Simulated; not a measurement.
# Ru4La2, r2SCAN: a self-consistent calculation at fixed positions

Program: an electronic-structure code (development build), plane waves with its own PAW datasets. The cell is strained, with displaced atoms. It was generated, and needn't be a real material.

## Input

Lengths are in Å, energies in eV and positions fractional. Keys for the starting density, mixing and convergence are left out.

```yaml
crystal:
  lattice:
    - [0.005065, 3.965495, 3.815012]
    - [3.826158, 0.070053, 3.750024]
    - [3.826379, 3.900727, 0.069833]
  atoms:
    - { symbol: Ru, position: [0.646985, 0.630311, 0.61096] }
    - { symbol: Ru, position: [0.119468, 0.63338, 0.615756] }
    - { symbol: Ru, position: [0.623635, 0.5991, 0.141755] }
    - { symbol: Ru, position: [0.623724, 0.091728, 0.672997] }
    - { symbol: La, position: [0.000841, 0.976528, 0.026905] }
    - { symbol: La, position: [0.246086, 0.230515, 0.258944] }
kpoints:
  mp_grid: { grid: [4, 4, 4], shift: [0.5, 0.0, 0.0] }
magnetization:
  spin_polarized: false
scf:
  occupations: { method: fermi_dirac }
  lower_state_search: "off"
hamiltonian:
  pseudopotentials: { kind: paw }
  xc: r2scan
basis:
  ecutwfc: 500
```

## Result

- Free energy: -36092.6836 eV per cell, -6015.4473 eV per atom (its zero depends on the PAW datasets)
- Energy extrapolated to zero smearing: -36092.5643 eV per cell
- Valence electrons: 86
- k-points at the start of the run: 32
- Spin: not polarised

Electrons near each atom are the smooth valence density's integral over a sphere (radii in Å: Ru 1.40, La 1.40). The spheres may overlap, only waves up to 11 Å⁻¹ are summed, and the values aren't ionic charges.

| Atom | Electrons |
|---|---|
| Ru 1 | 15.27 |
| Ru 2 | 15.29 |
| Ru 3 | 15.27 |
| Ru 4 | 15.29 |
| La 5 | 8.43 |
| La 6 | 8.42 |

Long-wave Fourier components of the smooth valence density, as its integral over the cell times exp(-iG·r), in electrons:

| h k l | d, Å | Re | Im |
|---|---|---|---|
| 1 1 1 | 4.468 | -10.8 | -12.2 |
| 1 0 0 | 4.460 | -9.46 | 12.4 |
| 0 0 1 | 4.361 | -10.8 | 9.99 |
| 0 1 0 | 4.361 | -9.24 | 13.3 |
| 1 0 1 | 3.896 | -4.04 | -0.42 |
| 0 1 1 | 3.824 | 1.12 | -0.59 |
| 1 1 0 | 3.746 | -2.28 | 0.04 |
| 2 1 1 | 2.749 | 6.79 | 1.57 |
| 1 1 2 | 2.731 | 5.80 | -2.67 |
| 1 -1 0 | 2.727 | 6.54 | -2.10 |
| 1 2 1 | 2.678 | 6.05 | 2.82 |
| 1 0 -1 | 2.674 | 5.61 | 0.68 |
| 0 1 -1 | 2.654 | 7.20 | -6.93 |
| 2 1 2 | 2.361 | 15.0 | -11.9 |

This state isn't known to be the ground state.
